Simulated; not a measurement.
# LaHo, PBE: a self-consistent calculation at fixed positions

Program: an electronic-structure code (development build), plane waves with its own PAW datasets. The system is an isolated atom, molecule or cluster in a periodic box.

## Input

Lengths are in Å, energies in eV and positions fractional. Keys for the starting density, mixing and convergence are left out.

```yaml
crystal:
  lattice:
    - [10.52029, 0.0, 0.0]
    - [0.0, 13.766686, 0.0]
    - [0.0, 0.0, 11.041105]
  atoms:
    - { symbol: La, position: [0.450658551, 0.36788954, 0.542103926], spin: 1.0 }
    - { symbol: Ho, position: [0.549341449, 0.63211046, 0.457896074], spin: -3.0 }
kpoints:
  mp_grid: { grid: [1, 1, 1], shift: [0.0, 0.0, 0.0] }
magnetization:
  spin_polarized: true
scf:
  occupations: { method: fermi_dirac }
hamiltonian:
  pseudopotentials: { kind: paw }
  xc: pbe
basis:
  ecutwfc: 420
```

## Result

- Free energy: -17563.7001 eV per cell, -8781.8500 eV per atom (its zero depends on the PAW datasets)
- Energy extrapolated to zero smearing: -17563.5585 eV per cell
- Valence electrons: 32
- k-points at the start of the run: 1
- Spin: collinear
- Total spin moment of the cell: about -0.1 μB

Electrons near each atom are the smooth valence density's integral over a sphere (radii in Å: La 1.40, Ho 1.40). The spheres may overlap, only waves up to 11 Å⁻¹ are summed, and the values aren't ionic charges. The spin moments are the program's own, from other spheres that don't overlap.

| Atom | Electrons | Spin moment, μB |
|---|---|---|
| La 1 | 8.20 | 1.31 |
| Ho 2 | 18.78 | -3.00 |

Long-wave Fourier components of the smooth valence density, as its integral over the cell times exp(-iG·r), in electrons:

| h k l | d, Å | Re | Im |
|---|---|---|---|
| 0 1 0 | 13.767 | -20.8 | 7.42 |
| 0 0 1 | 11.041 | -29.0 | -2.63 |
| 1 0 0 | 10.520 | -28.4 | 3.07 |
| 0 1 1 | 8.613 | 24.4 | -5.40 |
| 0 1 -1 | 8.613 | 13.4 | -8.97 |
| 1 1 0 | 8.359 | 12.1 | -9.18 |
| 1 -1 0 | 8.359 | 25.0 | 5.01 |
| 1 0 1 | 7.616 | 28.1 | -0.46 |
| 1 0 -1 | 7.616 | 23.7 | -5.49 |
| 0 2 0 | 6.883 | -2.17 | -10.1 |
| 1 1 1 | 6.665 | -17.5 | 7.76 |
| 1 1 -1 | 6.665 | -4.68 | 9.98 |
| 1 -1 1 | 6.665 | -19.3 | -7.13 |
| 1 -1 -1 | 6.665 | -26.3 | -2.55 |

A later search on this cell and these settings reached a state 18 meV per atom lower, so the state above isn't the ground state.
